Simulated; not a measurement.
# Pb6Sr4, a composed functional: a self-consistent calculation at fixed positions

Program: an electronic-structure code (development build), plane waves with its own PAW datasets. The cell is strained, with displaced atoms. It was generated, and needn't be a real material.

## Input

Lengths are in Å, energies in eV and positions fractional. Keys for the starting density, mixing and convergence are left out.

```yaml
crystal:
  lattice:
    - [8.313586, 0.01011, 0.00693]
    - [0.01011, 8.314484, 0.001773]
    - [0.004044, 0.001035, 4.866876]
  atoms:
    - { symbol: Pb, position: [0.381713, 0.875451, 0.500957] }
    - { symbol: Pb, position: [0.127076, 0.395618, 0.431569] }
    - { symbol: Pb, position: [0.64537, 0.137569, 0.518567] }
    - { symbol: Pb, position: [0.888694, 0.669735, 0.526468] }
    - { symbol: Pb, position: [0.975509, 0.991026, 0.472611] }
    - { symbol: Pb, position: [0.484708, 0.51309, 0.51438] }
    - { symbol: Sr, position: [0.16725, 0.702541, 0.009121] }
    - { symbol: Sr, position: [0.28903, 0.156338, 0.012345] }
    - { symbol: Sr, position: [0.817087, 0.349728, 0.98119] }
    - { symbol: Sr, position: [0.704901, 0.822467, 0.933838] }
kpoints:
  mp_grid: { grid: [2, 2, 4], shift: [0.0, 0.0, 0.5] }
magnetization:
  spin_polarized: false
scf:
  occupations: { method: fermi_dirac }
  lower_state_search: "off"
hamiltonian:
  pseudopotentials: { kind: paw }
  xc: { exchange: r2scan, correlation: pbesol }
basis:
  ecutwfc: 500
```

## Result

- Free energy: -85864.5303 eV per cell, -8586.4530 eV per atom (its zero depends on the PAW datasets)
- Energy extrapolated to zero smearing: -85864.4450 eV per cell
- Valence electrons: 124
- k-points at the start of the run: 8
- Spin: not polarised

Electrons near each atom are the smooth valence density's integral over a sphere (radii in Å: Pb 1.40, Sr 1.40). The spheres may overlap, only waves up to 11 Å⁻¹ are summed, and the values aren't ionic charges.

| Atom | Electrons |
|---|---|
| Pb 1 | 12.15 |
| Pb 2 | 12.15 |
| Pb 3 | 12.14 |
| Pb 4 | 12.30 |
| Pb 5 | 12.12 |
| Pb 6 | 11.99 |
| Sr 7 | 8.05 |
| Sr 8 | 8.00 |
| Sr 9 | 8.00 |
| Sr 10 | 8.10 |

Long-wave Fourier components of the smooth valence density, as its integral over the cell times exp(-iG·r), in electrons:

| h k l | d, Å | Re | Im |
|---|---|---|---|
| 0 1 0 | 8.315 | 2.08 | 6.34 |
| 1 0 0 | 8.314 | 4.74 | 1.57 |
| 1 1 0 | 5.886 | -3.37 | 5.91 |
| 1 -1 0 | 5.872 | -3.64 | 0.61 |
| 0 0 1 | 4.867 | -36.0 | 0.45 |
| 1 0 1 | 4.203 | -6.29 | -7.23 |
| 0 1 1 | 4.201 | -5.85 | -1.74 |
| 0 1 -1 | 4.199 | 3.92 | -4.19 |
| 1 0 -1 | 4.197 | 10.8 | 3.63 |
| 0 2 0 | 4.157 | 1.93 | 2.42 |
| 2 0 0 | 4.157 | 0.71 | 3.82 |
| 1 1 1 | 3.753 | -6.93 | -7.81 |
| 1 -1 1 | 3.749 | -0.52 | -5.81 |
| 1 1 -1 | 3.748 | -6.09 | -7.97 |

This state isn't known to be the ground state.
